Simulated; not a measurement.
# SeSi2Cr2C, r2SCAN: a self-consistent calculation at fixed positions

Program: an electronic-structure code (development build), plane waves with its own PAW datasets. The cell is a known structure type with other elements put in, then strained and with its atoms displaced. It was generated, and needn't be a real material.

## Input

Lengths are in Å, energies in eV and positions fractional. Keys for the starting density, mixing and convergence are left out.

```yaml
crystal:
  lattice:
    - [3.882758, 0.038366, 0.029141]
    - [0.038366, 4.036989, -0.002764]
    - [0.038383, -0.00364, 5.182622]
  atoms:
    - { symbol: Se, position: [0.951896, 0.020011, 0.976876] }
    - { symbol: Si, position: [0.516572, 0.512435, 0.178986] }
    - { symbol: Si, position: [0.555648, 0.503738, 0.773106] }
    - { symbol: Cr, position: [0.963446, 0.459509, 0.497228] }
    - { symbol: Cr, position: [0.460462, 0.004782, 0.485355] }
    - { symbol: C, position: [0.021413, 0.006149, 0.508177] }
kpoints:
  mp_grid: { grid: [5, 5, 4], shift: [0.0, 0.0, 0.5] }
magnetization:
  spin_polarized: false
scf:
  occupations: { method: fermi_dirac }
  lower_state_search: "off"
hamiltonian:
  pseudopotentials: { kind: paw }
  xc: r2scan
total_charge: 1
basis:
  ecutwfc: 500
```

## Result

- Free energy: -13780.7077 eV per cell, -2296.7846 eV per atom (its zero depends on the PAW datasets)
- Energy extrapolated to zero smearing: -13780.6234 eV per cell
- Valence electrons: 55
- k-points at the start of the run: 50
- Spin: not polarised

Electrons near each atom are the smooth valence density's integral over a sphere (radii in Å: Se 1.40, Si 1.40, Cr 1.40, C 1.06). The spheres may overlap, only waves up to 11 Å⁻¹ are summed, and the values aren't ionic charges.

| Atom | Electrons |
|---|---|
| Se 1 | 14.70 |
| Si 2 | 3.48 |
| Si 3 | 3.78 |
| Cr 4 | 14.01 |
| Cr 5 | 14.04 |
| C 6 | 4.05 |

Long-wave Fourier components of the smooth valence density, as its integral over the cell times exp(-iG·r), in electrons:

| h k l | d, Å | Re | Im |
|---|---|---|---|
| 0 0 1 | 5.182 | -12.3 | 1.07 |
| 0 1 0 | 4.036 | 11.8 | -4.64 |
| 1 0 0 | 3.882 | 11.2 | 3.96 |
| 0 1 -1 | 3.187 | 7.37 | 0.70 |
| 0 1 1 | 3.182 | 7.76 | 2.38 |
| 1 0 1 | 3.129 | 6.37 | 6.15 |
| 1 0 -1 | 3.085 | 8.24 | 1.54 |
| 1 1 0 | 2.825 | -2.59 | -5.34 |
| 1 -1 0 | 2.771 | -4.25 | 1.42 |
| 0 0 2 | 2.591 | 27.3 | 4.17 |
| 1 1 1 | 2.491 | 22.4 | 9.85 |
| 1 1 -1 | 2.471 | 22.9 | 5.19 |
| 1 -1 1 | 2.456 | 22.0 | 8.23 |
| 1 -1 -1 | 2.432 | 22.9 | 3.85 |

This state isn't known to be the ground state.
